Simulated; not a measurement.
# C31, r2SCAN: a self-consistent calculation at fixed positions

Program: an electronic-structure code (development build), plane waves with its own PAW datasets. The cell is a crystal's, with a point defect. It was generated, and needn't be a real material.

## Input

Lengths are in Å, energies in eV and positions fractional. Keys for the starting density, mixing and convergence are left out.

```yaml
crystal:
  lattice:
    - [-3.60993772, 3.60993772, 3.60993772]
    - [3.60993772, -3.60993772, 3.60993772]
    - [3.60993772, 3.60993772, -3.60993772]
  atoms:
    - { symbol: C, position: [0.0, 0.0, 0.0], spin: 0.25 }
    - { symbol: C, position: [0.0, 0.25, 0.75], spin: 0.25 }
    - { symbol: C, position: [0.0, 0.5, 0.5] }
    - { symbol: C, position: [0.0, 0.75, 0.25] }
    - { symbol: C, position: [0.25, 0.0, 0.75], spin: 0.25 }
    - { symbol: C, position: [0.25, 0.25, 0.5] }
    - { symbol: C, position: [0.25, 0.5, 0.25] }
    - { symbol: C, position: [0.25, 0.75, 0.0] }
    - { symbol: C, position: [0.5, 0.0, 0.5] }
    - { symbol: C, position: [0.5, 0.25, 0.25] }
    - { symbol: C, position: [0.5, 0.5, 0.0] }
    - { symbol: C, position: [0.5, 0.75, 0.75] }
    - { symbol: C, position: [0.75, 0.0, 0.25] }
    - { symbol: C, position: [0.75, 0.25, 0.0] }
    - { symbol: C, position: [0.75, 0.5, 0.75] }
    - { symbol: C, position: [0.75, 0.75, 0.5], spin: 0.25 }
    - { symbol: C, position: [0.25, 0.25, 0.25] }
    - { symbol: C, position: [0.25, 0.5, 0.0] }
    - { symbol: C, position: [0.25, 0.75, 0.75] }
    - { symbol: C, position: [0.25, 0.0, 0.5] }
    - { symbol: C, position: [0.5, 0.25, 0.0] }
    - { symbol: C, position: [0.5, 0.5, 0.75] }
    - { symbol: C, position: [0.5, 0.75, 0.5] }
    - { symbol: C, position: [0.5, 0.0, 0.25] }
    - { symbol: C, position: [0.75, 0.25, 0.75] }
    - { symbol: C, position: [0.75, 0.5, 0.5] }
    - { symbol: C, position: [0.75, 0.75, 0.25] }
    - { symbol: C, position: [0.75, 0.0, 0.0] }
    - { symbol: C, position: [0.0, 0.25, 0.5] }
    - { symbol: C, position: [0.0, 0.5, 0.25] }
    - { symbol: C, position: [0.0, 0.75, 0.0] }
kpoints:
  mp_grid: { grid: [4, 4, 4], shift: [0.5, 0.5, 0.5] }
magnetization:
  spin_polarized: true
scf:
  occupations: { method: fermi_dirac }
hamiltonian:
  pseudopotentials: { kind: paw }
  xc: r2scan
basis:
  ecutwfc: 500
total_charge: 1
```

## Result

- Free energy: -7803.0452 eV per cell, -251.7111 eV per atom (its zero depends on the PAW datasets)
- Energy extrapolated to zero smearing: -7802.9922 eV per cell
- Valence electrons: 123
- k-points at the start of the run: 6
- Spin: collinear
- Total spin moment of the cell: about 1.0 μB

Electrons near each atom are the smooth valence density's integral over a sphere (radii in Å: C 1.06). The spheres may overlap, only waves up to 11 Å⁻¹ are summed, and the values aren't ionic charges. The spin moments are the program's own, from other spheres that don't overlap.

| Atom | Electrons | Spin moment, μB |
|---|---|---|
| C 1 | 4.17 | 0.13 |
| C 2 | 4.17 | 0.13 |
| C 3 | 4.57 | 0.01 |
| C 4 | 4.57 | 0.01 |
| C 5 | 4.17 | 0.13 |
| C 6 | 4.57 | 0.01 |
| C 7 | 4.57 | 0.01 |
| C 8 | 4.57 | 0.01 |
| C 9 | 4.57 | 0.01 |
| C 10 | 4.57 | 0.01 |
| C 11 | 4.57 | 0.01 |
| C 12 | 4.57 | 0.01 |
| C 13 | 4.57 | 0.01 |
| C 14 | 4.57 | 0.01 |
| C 15 | 4.57 | 0.01 |
| C 16 | 4.17 | 0.13 |
| C 17 | 4.57 | -0.01 |
| C 18 | 4.57 | -0.01 |
| C 19 | 4.57 | -0.01 |
| C 20 | 4.57 | -0.01 |
| C 21 | 4.57 | -0.01 |
| C 22 | 4.58 | 0.00 |
| C 23 | 4.57 | -0.01 |
| C 24 | 4.58 | 0.00 |
| C 25 | 4.57 | -0.01 |
| C 26 | 4.57 | -0.01 |
| C 27 | 4.57 | -0.01 |
| C 28 | 4.57 | -0.01 |
| C 29 | 4.57 | -0.01 |
| C 30 | 4.58 | 0.00 |
| C 31 | 4.57 | -0.01 |

Long-wave Fourier components of the smooth valence density, as its integral over the cell times exp(-iG·r), in electrons:

| h k l | d, Å | Re | Im |
|---|---|---|---|
| 0 0 1 | 5.105 | 0.00 | -3.27 |
| 0 1 0 | 5.105 | -3.27 | 0.00 |
| 0 1 -1 | 5.105 | 0.00 | 3.27 |
| 1 0 0 | 5.105 | -3.27 | 0.00 |
| 1 0 -1 | 5.105 | 0.00 | 3.27 |
| 1 -1 0 | 5.105 | -3.27 | 0.00 |
| 1 1 -1 | 3.610 | 0.00 | 2.68 |
| 1 -1 1 | 3.610 | 0.00 | -2.68 |
| 1 -1 -1 | 3.610 | 0.00 | 2.68 |
| 0 1 1 | 2.947 | -0.12 | -2.29 |
| 0 1 -2 | 2.947 | 2.29 | -0.12 |
| 0 2 -1 | 2.947 | -0.12 | 2.29 |
| 1 0 1 | 2.947 | -0.12 | -2.29 |
| 1 0 -2 | 2.947 | 2.29 | -0.12 |

This state isn't known to be the ground state.
